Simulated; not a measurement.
# Hf2Pt2, PBE: a self-consistent calculation at fixed positions

Program: an electronic-structure code (development build), plane waves with its own PAW datasets. The cell is strained, with displaced atoms. It was generated, and needn't be a real material.

## Input

Lengths are in Å, energies in eV and positions fractional. Keys for the starting density, mixing and convergence are left out.

```yaml
crystal:
  lattice:
    - [6.52193, 0.00329, -0.009011]
    - [0.001645, 3.288128, 0.012416]
    - [-0.004506, 0.012416, 3.111024]
  atoms:
    - { symbol: Hf, position: [0.0479, 0.001895, 0.066805] }
    - { symbol: Hf, position: [0.518367, 0.960008, 0.958128] }
    - { symbol: Pt, position: [0.223143, 0.529225, 0.530978] }
    - { symbol: Pt, position: [0.740467, 0.541076, 0.499866] }
kpoints:
  mp_grid: { grid: [3, 6, 6], shift: [0.5, 0.5, 0.5] }
magnetization:
  spin_polarized: false
scf:
  occupations: { method: fermi_dirac }
  lower_state_search: "off"
hamiltonian:
  pseudopotentials: { kind: paw }
  xc: pbe
basis:
  ecutwfc: 420
```

## Result

- Free energy: -56490.6121 eV per cell, -14122.6530 eV per atom (its zero depends on the PAW datasets)
- Energy extrapolated to zero smearing: -56490.5523 eV per cell
- Valence electrons: 88
- k-points at the start of the run: 54
- Spin: not polarised

Electrons near each atom are the smooth valence density's integral over a sphere (radii in Å: Hf 1.40, Pt 1.40). The spheres may overlap, only waves up to 11 Å⁻¹ are summed, and the values aren't ionic charges.

| Atom | Electrons |
|---|---|
| Hf 1 | 24.52 |
| Hf 2 | 24.30 |
| Pt 3 | 17.56 |
| Pt 4 | 17.29 |

Long-wave Fourier components of the smooth valence density, as its integral over the cell times exp(-iG·r), in electrons:

| h k l | d, Å | Re | Im |
|---|---|---|---|
| 1 0 0 | 6.522 | 0.83 | -4.05 |
| 0 1 0 | 3.288 | 13.3 | 9.61 |
| 2 0 0 | 3.261 | 10.3 | -20.0 |
| 0 0 1 | 3.111 | 11.1 | -0.47 |
| 1 1 0 | 2.937 | -2.60 | -7.41 |
| 1 -1 0 | 2.935 | 0.12 | 1.15 |
| 1 0 -1 | 2.811 | -1.91 | 7.45 |
| 1 0 1 | 2.805 | -3.06 | -13.4 |
| 2 1 0 | 2.317 | 41.6 | -7.73 |
| 2 -1 0 | 2.314 | 38.6 | -7.43 |
| 0 1 1 | 2.269 | 39.4 | -3.86 |
| 2 0 -1 | 2.254 | 40.0 | -4.17 |
| 0 1 -1 | 2.251 | 41.5 | 3.40 |
| 2 0 1 | 2.248 | 36.1 | -9.23 |

This state isn't known to be the ground state.
